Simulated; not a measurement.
# Y4N4S4, r2SCAN: a self-consistent calculation at fixed positions

Program: an electronic-structure code (development build), plane waves with its own PAW datasets. The cell is a known structure type with other elements put in, at an estimated volume. It was generated, and needn't be a real material.

## Input

Lengths are in Å, energies in eV and positions fractional. Keys for the starting density, mixing and convergence are left out.

```yaml
crystal:
  lattice:
    - [4.028149, 0.0, 0.0]
    - [-2.014074, 3.488484, 0.0]
    - [0.0, 0.0, 16.553886]
  atoms:
    - { symbol: "Y", position: [0.0, 0.0, 0.0] }
    - { symbol: "Y", position: [0.0, 0.0, 0.5] }
    - { symbol: "N", position: [0.0, 0.0, 0.25] }
    - { symbol: "N", position: [0.0, 0.0, 0.75] }
    - { symbol: "Y", position: [0.3333, 0.6667, 0.25] }
    - { symbol: "Y", position: [0.6666, 0.3333, 0.75] }
    - { symbol: "N", position: [0.3333, 0.6667, 0.75] }
    - { symbol: "N", position: [0.6666, 0.3333, 0.25] }
    - { symbol: S, position: [0.3333, 0.6667, 0.0852] }
    - { symbol: S, position: [0.6666, 0.3333, 0.5852] }
    - { symbol: S, position: [0.3333, 0.6667, 0.4148] }
    - { symbol: S, position: [0.6667, 0.3334, 0.9148] }
kpoints:
  mp_grid: { grid: [5, 5, 1], shift: [0.0, 0.0, 0.5] }
magnetization:
  spin_polarized: false
scf:
  occupations: { method: fermi_dirac }
  lower_state_search: "off"
hamiltonian:
  pseudopotentials: { kind: paw }
  xc: r2scan
basis:
  ecutwfc: 500
```

## Result

- Free energy: -20608.9050 eV per cell, -1717.4087 eV per atom (its zero depends on the PAW datasets)
- Energy extrapolated to zero smearing: -20608.7730 eV per cell
- Valence electrons: 88
- k-points at the start of the run: 13
- Spin: not polarised

Electrons near each atom are the smooth valence density's integral over a sphere (radii in Å: Y 1.40, N 1.02, S 1.32). The spheres may overlap, only waves up to 11 Å⁻¹ are summed, and the values aren't ionic charges.

| Atom | Electrons |
|---|---|
| Y 1 | 8.82 |
| Y 2 | 8.82 |
| N 3 | 4.49 |
| N 4 | 4.49 |
| Y 5 | 9.07 |
| Y 6 | 9.07 |
| N 7 | 4.49 |
| N 8 | 4.49 |
| S 9 | 5.45 |
| S 10 | 5.45 |
| S 11 | 5.45 |
| S 12 | 5.45 |

Long-wave Fourier components of the smooth valence density, as its integral over the cell times exp(-iG·r), in electrons:

| h k l | d, Å | Re | Im |
|---|---|---|---|
| 0 0 2 | 8.277 | -8.63 | 0.00 |
| 0 0 4 | 4.138 | 35.5 | 0.00 |
| 0 1 0 | 3.489 | 2.97 | 0.00 |
| 1 0 0 | 3.489 | 2.97 | 0.00 |
| 1 -1 0 | 3.489 | 2.97 | -0.01 |
| 0 1 1 | 3.413 | 9.70 | 0.00 |
| 0 1 -1 | 3.413 | -9.70 | 0.00 |
| 1 0 1 | 3.413 | -9.70 | 0.00 |
| 1 0 -1 | 3.413 | 9.70 | 0.00 |
| 1 -1 1 | 3.413 | 9.70 | 0.00 |
| 1 -1 -1 | 3.413 | -9.70 | 0.00 |
| 0 1 2 | 3.215 | 10.4 | 0.00 |
| 0 1 -2 | 3.215 | 10.4 | 0.00 |
| 1 0 2 | 3.215 | 10.4 | 0.00 |

This state isn't known to be the ground state.
